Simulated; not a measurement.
# CoMnO2Bi2F2Ca2, r2SCAN: a self-consistent calculation at fixed positions

Program: an electronic-structure code (development build), plane waves with its own PAW datasets. The cell is a stack of two films. It was generated, and needn't be a real material.

## Input

Lengths are in Å, energies in eV and positions fractional. Keys for the starting density, mixing and convergence are left out.

```yaml
crystal:
  lattice:
    - [3.392684, 0.008441, -0.008439]
    - [0.008441, 3.238171, 0.010751]
    - [-0.050211, 0.063967, 19.562823]
  atoms:
    - { symbol: Co, position: [0.020052, 0.648373, 0.030805], spin: 3.0 }
    - { symbol: Mn, position: [0.602559, 0.125878, 0.092335], spin: 4.5 }
    - { symbol: O, position: [0.232285, 0.60721, 0.787803] }
    - { symbol: O, position: [0.798955, 0.246889, 0.777017] }
    - { symbol: Bi, position: [0.201211, 0.174017, 0.697189] }
    - { symbol: Bi, position: [0.778284, 0.630038, 0.852553] }
    - { symbol: F, position: [0.140147, 0.708827, 0.339929] }
    - { symbol: F, position: [0.553684, 0.228562, 0.342863] }
    - { symbol: Ca, position: [0.13175, 0.197238, 0.436643] }
    - { symbol: Ca, position: [0.698156, 0.727904, 0.249344] }
kpoints:
  mp_grid: { grid: [5, 6, 1], shift: [0.5, 0.0, 0.5] }
magnetization:
  spin_polarized: true
scf:
  occupations: { method: cold, width: 0.0145 }
hamiltonian:
  pseudopotentials: { kind: paw }
  xc: r2scan
basis:
  ecutwfc: 500
```

## Result

- Free energy: -40251.9443 eV per cell, -4025.1944 eV per atom (its zero depends on the PAW datasets)
- Energy extrapolated to zero smearing: -40251.9442 eV per cell
- Valence electrons: 108
- k-points at the start of the run: 16
- Spin: collinear
- Total spin moment of the cell: about 5.9 μB

Electrons near each atom are the smooth valence density's integral over a sphere (radii in Å: Co 1.39, Mn 1.40, O 0.95, Bi 1.40, F 0.96, Ca 1.40). The spheres may overlap, only waves up to 11 Å⁻¹ are summed, and the values aren't ionic charges. The spin moments are the program's own, from other spheres that don't overlap.

| Atom | Electrons | Spin moment, μB |
|---|---|---|
| Co 1 | 16.15 | 2.00 |
| Mn 2 | 13.96 | 3.90 |
| O 3 | 5.83 | 0.00 |
| O 4 | 5.88 | -0.01 |
| Bi 5 | 12.81 | 0.00 |
| Bi 6 | 13.21 | 0.00 |
| F 7 | 6.75 | 0.00 |
| F 8 | 6.75 | 0.00 |
| Ca 9 | 8.36 | 0.00 |
| Ca 10 | 8.38 | -0.03 |

Long-wave Fourier components of the smooth valence density, as its integral over the cell times exp(-iG·r), in electrons:

| h k l | d, Å | Re | Im |
|---|---|---|---|
| 0 0 1 | 19.562 | 18.9 | 0.67 |
| 0 0 2 | 9.781 | -13.0 | 9.05 |
| 0 0 3 | 6.521 | 13.5 | -35.4 |
| 0 0 4 | 4.891 | 1.11 | -24.8 |
| 0 0 5 | 3.913 | -6.17 | -20.6 |
| 1 0 0 | 3.393 | 10.8 | 3.93 |
| 1 0 -1 | 3.346 | -2.97 | 7.26 |
| 1 0 1 | 3.340 | 9.46 | 26.5 |
| 0 0 6 | 3.260 | 2.71 | -12.9 |
| 0 1 0 | 3.238 | -5.23 | -0.07 |
| 1 0 -2 | 3.210 | 11.1 | -7.00 |
| 1 0 2 | 3.200 | 7.86 | 2.35 |
| 0 1 1 | 3.198 | -2.85 | 8.64 |
| 0 1 -1 | 3.191 | -13.4 | 21.3 |

This state isn't known to be the ground state.
